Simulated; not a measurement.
# O6CoReSr2, r2SCAN +U: a self-consistent calculation at fixed positions

Program: an electronic-structure code (development build), plane waves with its own PAW datasets. The cell is strained, with displaced atoms. It was generated, and needn't be a real material.

## Input

Lengths are in Å, energies in eV and positions fractional. Keys for the starting density, mixing and convergence are left out.

```yaml
crystal:
  lattice:
    - [0.001914, 5.573952, 0.035418]
    - [5.557766, 0.001914, 0.064676]
    - [2.733618, 2.762621, -3.815708]
  atoms:
    - { symbol: O, position: [0.233532, 0.301552, 0.011126], spin: 0.0 }
    - { symbol: O, position: [0.27798, 0.788715, 0.994708], spin: 0.0 }
    - { symbol: O, position: [0.783241, 0.706985, 0.013638], spin: 0.0 }
    - { symbol: O, position: [0.687938, 0.207077, 0.012383], spin: 0.0 }
    - { symbol: Co, position: [0.002557, 0.001304, 0.005801], spin: 3.0 }
    - { symbol: Re, position: [0.510497, 0.494584, 0.995666], spin: -2.0 }
    - { symbol: Sr, position: [0.721262, 0.251547, 0.49996], spin: 0.0 }
    - { symbol: Sr, position: [0.257098, 0.748267, 0.515639], spin: 0.0 }
    - { symbol: O, position: [0.260833, 0.249445, 0.499531], spin: 0.0 }
    - { symbol: O, position: [0.733931, 0.72967, 0.512491], spin: 0.0 }
kpoints:
  mp_grid: { grid: [4, 4, 5], shift: [0.5, 0.5, 0.5] }
magnetization:
  spin_polarized: true
scf:
  occupations: { method: methfessel_paxton, width: 0.1347 }
hamiltonian:
  pseudopotentials: { kind: paw }
  xc: r2scan
  hubbard:
    projectors: all-electron-ortho-atomic
    sites:
      - { species: Co, l: d, u_eff: 4.11 }
      - { species: Re, l: d, u_eff: 1.53 }
      - { species: O, l: p, u_eff: 0.0 }
    v: [{ species: [Co, O], l: [d, p], v: 1.54, r_cut: 2.318 }]
basis:
  ecutwfc: 500
```

## Result

- Free energy: -26538.7770 eV per cell, -2653.8777 eV per atom (its zero depends on the PAW datasets)
- Energy extrapolated to zero smearing: -26538.7781 eV per cell
- Valence electrons: 88
- k-points at the start of the run: 40
- Spin: collinear
- Total spin moment of the cell: about 2.0 μB

Electrons near each atom are the smooth valence density's integral over a sphere (radii in Å: O 0.95, Co 1.39, Re 1.40, Sr 1.40). The spheres may overlap, only waves up to 11 Å⁻¹ are summed, and the values aren't ionic charges. The spin moments are the program's own, from other spheres that don't overlap.

| Atom | Electrons | Spin moment, μB |
|---|---|---|
| O 1 | 5.85 | 0.00 |
| O 2 | 5.75 | 0.04 |
| O 3 | 5.77 | 0.01 |
| O 4 | 5.82 | -0.02 |
| Co 5 | 16.98 | 2.51 |
| Re 6 | 14.73 | -0.38 |
| Sr 7 | 8.09 | 0.00 |
| Sr 8 | 8.07 | 0.00 |
| O 9 | 5.80 | 0.02 |
| O 10 | 5.82 | 0.01 |

Long-wave Fourier components of the smooth valence density, as its integral over the cell times exp(-iG·r), in electrons:

| h k l | d, Å | Re | Im |
|---|---|---|---|
| 0 1 0 | 4.563 | 2.33 | -0.36 |
| 1 0 0 | 4.549 | -0.20 | -0.10 |
| 1 0 1 | 4.493 | 5.56 | -0.74 |
| 0 1 1 | 4.462 | 2.45 | -0.82 |
| 1 1 1 | 3.936 | 21.1 | 1.81 |
| 1 -1 0 | 3.934 | 21.0 | -3.67 |
| 0 0 1 | 3.865 | 22.0 | -0.29 |
| 1 1 0 | 2.794 | 18.2 | 0.91 |
| 2 0 1 | 2.787 | 20.5 | -0.87 |
| 0 2 1 | 2.778 | 21.4 | 1.37 |
| 1 -1 1 | 2.768 | 18.0 | -1.58 |
| 1 -1 -1 | 2.747 | 18.0 | -0.13 |
| 1 1 2 | 2.723 | 18.0 | 1.26 |
| 2 1 1 | 2.387 | -0.21 | -1.38 |

This state isn't known to be the ground state.
